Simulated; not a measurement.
# Ce2Si4Al2, PBE +U: a self-consistent calculation at fixed positions

Program: an electronic-structure code (development build), plane waves with its own PAW datasets. The cell is a known structure type with other elements put in, at an estimated volume. It was generated, and needn't be a real material.

## Input

Lengths are in Å, energies in eV and positions fractional. Keys for the starting density, mixing and convergence are left out.

```yaml
crystal:
  lattice:
    - [2.10857139, 3.65214957, 0.0]
    - [-2.10857139, 3.65214957, 0.0]
    - [0.0, 0.0, 11.49462677]
  atoms:
    - { symbol: Ce, position: [0.0, 0.0, 0.1867], spin: 1.0 }
    - { symbol: Ce, position: [0.0, 0.0, 0.8133], spin: -1.0 }
    - { symbol: Si, position: [0.3333, 0.3334, 0.9935], spin: 0.0 }
    - { symbol: Si, position: [0.6667, 0.6666, 0.0065], spin: 0.0 }
    - { symbol: Si, position: [0.3333, 0.3334, 0.3593], spin: 0.0 }
    - { symbol: Si, position: [0.6667, 0.6666, 0.6407], spin: 0.0 }
    - { symbol: Al, position: [0.3333, 0.3334, 0.583], spin: 0.0 }
    - { symbol: Al, position: [0.6667, 0.6666, 0.417], spin: 0.0 }
kpoints:
  mp_grid: { grid: [5, 5, 2], shift: [0.0, 0.0, 0.0] }
magnetization:
  spin_polarized: true
scf:
  occupations: { method: fermi_dirac }
hamiltonian:
  pseudopotentials: { kind: paw }
  xc: pbe
  hubbard:
    projectors: all-electron-ortho-atomic
    sites: [{ species: Ce, l: f, u: 8.21, j: 0.65 }]
basis:
  ecutwfc: 420
```

## Result

- Free energy: -16771.6411 eV per cell, -2096.4551 eV per atom (its zero depends on the PAW datasets)
- Energy extrapolated to zero smearing: -16771.5824 eV per cell
- Valence electrons: 46
- k-points at the start of the run: 26 (the crystal's symmetry wasn't imposed)
- Spin: collinear
- Total spin moment of the cell: about 0.0 μB

Electrons near each atom are the smooth valence density's integral over a sphere (radii in Å: Ce 1.40, Si 1.40, Al 1.40). The spheres may overlap, only waves up to 11 Å⁻¹ are summed, and the values aren't ionic charges. The spin moments are the program's own, from other spheres that don't overlap.

| Atom | Electrons | Spin moment, μB |
|---|---|---|
| Ce 1 | 9.29 | 1.00 |
| Ce 2 | 9.29 | -1.00 |
| Si 3 | 3.42 | 0.00 |
| Si 4 | 3.42 | 0.00 |
| Si 5 | 3.46 | 0.00 |
| Si 6 | 3.46 | 0.00 |
| Al 7 | 2.13 | 0.00 |
| Al 8 | 2.13 | 0.00 |

Long-wave Fourier components of the smooth valence density, as its integral over the cell times exp(-iG·r), in electrons:

| h k l | d, Å | Re | Im |
|---|---|---|---|
| 0 0 1 | 11.495 | 6.62 | 0.00 |
| 0 0 2 | 5.747 | -6.00 | 0.00 |
| 0 0 3 | 3.832 | -4.99 | 0.00 |
| 0 1 0 | 3.652 | 7.68 | 0.00 |
| 1 0 0 | 3.652 | 7.68 | 0.00 |
| 1 1 0 | 3.652 | 7.68 | 0.00 |
| 0 1 1 | 3.481 | 3.28 | 0.00 |
| 0 1 -1 | 3.481 | 5.91 | 0.00 |
| 1 0 1 | 3.481 | 3.28 | 0.01 |
| 1 0 -1 | 3.481 | 5.91 | 0.00 |
| 1 1 1 | 3.481 | 5.91 | 0.00 |
| 1 1 -1 | 3.481 | 3.28 | 0.01 |
| 0 1 2 | 3.082 | -6.41 | 0.00 |
| 0 1 -2 | 3.082 | -9.24 | 0.00 |

This state isn't known to be the ground state. An open f shell has many self-consistent states, and a run often ends in a higher one.
